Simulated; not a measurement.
# RbScV2, a composed functional: a self-consistent calculation at fixed positions

Program: an electronic-structure code (development build), plane waves with its own PAW datasets. The cell is a known structure type with other elements put in, at an estimated volume. It was generated, and needn't be a real material.

## Input

Lengths are in Å, energies in eV and positions fractional. Keys for the starting density, mixing and convergence are left out.

```yaml
crystal:
  lattice:
    - [1.840884, 3.188504, 0.0]
    - [-1.840884, 3.188504, 0.0]
    - [0.0, -2.125666, 7.259906]
  atoms:
    - { symbol: Rb, position: [0.0, 0.0, 0.0] }
    - { symbol: Sc, position: [0.5, 0.5, 0.5] }
    - { symbol: V, position: [0.22811, 0.22811, 0.68433] }
    - { symbol: V, position: [0.77189, 0.77189, 0.31567] }
kpoints:
  mp_grid: { grid: [6, 6, 3], shift: [0.0, 0.0, 0.5] }
magnetization:
  spin_polarized: false
scf:
  occupations: { method: fermi_dirac }
  lower_state_search: "off"
hamiltonian:
  pseudopotentials: { kind: paw }
  xc:
    exchange: { pbe: { weight: 1.0, kappa: 1.05, mu: 0.2701 } }
    correlation: lda
basis:
  ecutwfc: 420
```

## Result

- Free energy: -11418.7736 eV per cell, -2854.6934 eV per atom (its zero depends on the PAW datasets)
- Energy extrapolated to zero smearing: -11418.6253 eV per cell
- Valence electrons: 46
- k-points at the start of the run: 34
- Spin: not polarised

Electrons near each atom are the smooth valence density's integral over a sphere (radii in Å: Rb 1.40, Sc 1.40, V 1.40). The spheres may overlap, only waves up to 11 Å⁻¹ are summed, and the values aren't ionic charges.

| Atom | Electrons |
|---|---|
| Rb 1 | 7.64 |
| Sc 2 | 10.21 |
| V 3 | 12.12 |
| V 4 | 12.12 |

Long-wave Fourier components of the smooth valence density, as its integral over the cell times exp(-iG·r), in electrons:

| h k l | d, Å | Re | Im |
|---|---|---|---|
| 0 0 1 | 7.260 | -11.9 | 0.00 |
| 0 0 2 | 3.630 | -0.36 | 0.00 |
| 1 1 -1 | 3.155 | 0.10 | 0.00 |
| 0 1 0 | 3.155 | 0.10 | 0.00 |
| 1 0 0 | 3.155 | 0.10 | 0.00 |
| 1 1 0 | 3.060 | -5.46 | 0.00 |
| 0 1 -1 | 3.060 | -5.46 | 0.00 |
| 1 0 -1 | 3.060 | -5.46 | 0.00 |
| 0 1 1 | 2.752 | 22.9 | 0.00 |
| 1 1 -2 | 2.752 | 22.9 | 0.00 |
| 1 0 1 | 2.752 | 22.9 | 0.00 |
| 0 1 -2 | 2.573 | 7.36 | 0.00 |
| 1 0 -2 | 2.573 | 7.36 | 0.00 |
| 1 1 1 | 2.573 | 7.36 | 0.00 |

This state isn't known to be the ground state.
